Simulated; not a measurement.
# Ba3MgTa2O9, PBE: a self-consistent calculation at fixed positions

Program: an electronic-structure code (development build), plane waves with its own PAW datasets. The cell is a slab in vacuum. It was generated, and needn't be a real material.

## Input

Lengths are in Å, energies in eV and positions fractional. Keys for the starting density, mixing and convergence are left out.

```yaml
crystal:
  lattice:
    - [5.787016, 0.0, 0.0]
    - [-0.118606, -7.049934, 0.0]
    - [0.0, 0.0, 21.38035604]
  atoms:
    - { symbol: Ba, position: [0.53098, 0.324998, 0.44548518] }
    - { symbol: Ba, position: [0.048762, 0.682566, 0.51893506] }
    - { symbol: Ba, position: [0.533744, 0.003845, 0.59807064] }
    - { symbol: Mg, position: [0.549413, 0.493159, 0.6024388] }
    - { symbol: Ta, position: [0.524405, 0.835598, 0.4396323] }
    - { symbol: Ta, position: [0.046632, 0.175712, 0.51696234] }
    - { symbol: O, position: [0.803248, 0.990319, 0.47831922] }
    - { symbol: O, position: [0.035286, 0.998266, 0.60018188] }
    - { symbol: O, position: [0.293491, 0.008669, 0.48336007] }
    - { symbol: O, position: [0.285934, 0.669896, 0.40305504] }
    - { symbol: O, position: [0.535739, 0.685104, 0.52138464] }
    - { symbol: O, position: [0.796859, 0.666012, 0.3975612] }
    - { symbol: O, position: [0.034958, 0.320295, 0.44451872] }
    - { symbol: O, position: [0.300086, 0.318787, 0.55885194] }
    - { symbol: O, position: [0.802573, 0.327962, 0.55291309] }
kpoints:
  mp_grid: { grid: [3, 3, 1], shift: [0.0, 0.0, 0.0] }
magnetization:
  spin_polarized: false
scf:
  occupations: { method: fermi_dirac }
  lower_state_search: "off"
hamiltonian:
  pseudopotentials: { kind: paw }
  xc: pbe
efield:
  axis: 3
  dipole_correction: true
basis:
  ecutwfc: 420
```

## Result

- Free energy: -44755.2803 eV per cell, -2983.6854 eV per atom (its zero depends on the PAW datasets)
- Energy extrapolated to zero smearing: -44755.1838 eV per cell
- Valence electrons: 120
- k-points at the start of the run: 5
- Spin: not polarised

Electrons near each atom are the smooth valence density's integral over a sphere (radii in Å: Ba 1.40, Mg 1.40, Ta 1.40, O 0.95). The spheres may overlap, only waves up to 11 Å⁻¹ are summed, and the values aren't ionic charges.

| Atom | Electrons |
|---|---|
| Ba 1 | 7.37 |
| Ba 2 | 7.39 |
| Ba 3 | 7.37 |
| Mg 4 | 8.96 |
| Ta 5 | 11.37 |
| Ta 6 | 12.01 |
| O 7 | 5.70 |
| O 8 | 5.55 |
| O 9 | 5.78 |
| O 10 | 5.54 |
| O 11 | 5.65 |
| O 12 | 5.41 |
| O 13 | 5.68 |
| O 14 | 5.71 |
| O 15 | 5.71 |

Long-wave Fourier components of the smooth valence density, as its integral over the cell times exp(-iG·r), in electrons:

| h k l | d, Å | Re | Im |
|---|---|---|---|
| 0 0 1 | 21.380 | -108 | 3.90 |
| 0 0 2 | 10.690 | 78.4 | -5.31 |
| 0 0 3 | 7.127 | -41.0 | 3.49 |
| 0 1 0 | 7.050 | 4.25 | -0.82 |
| 0 1 1 | 6.695 | 4.10 | 4.83 |
| 0 1 -1 | 6.695 | -13.6 | -0.69 |
| 0 1 2 | 5.885 | -8.45 | -8.28 |
| 0 1 -2 | 5.885 | 20.6 | -1.76 |
| 1 0 0 | 5.786 | -8.59 | 0.42 |
| 1 0 1 | 5.585 | 6.04 | -0.54 |
| 1 0 -1 | 5.585 | 6.43 | 1.00 |
| 0 0 4 | 5.345 | 8.55 | 0.36 |
| 1 0 2 | 5.089 | -0.08 | -1.75 |
| 1 0 -2 | 5.089 | -0.37 | -1.87 |

This state isn't known to be the ground state.
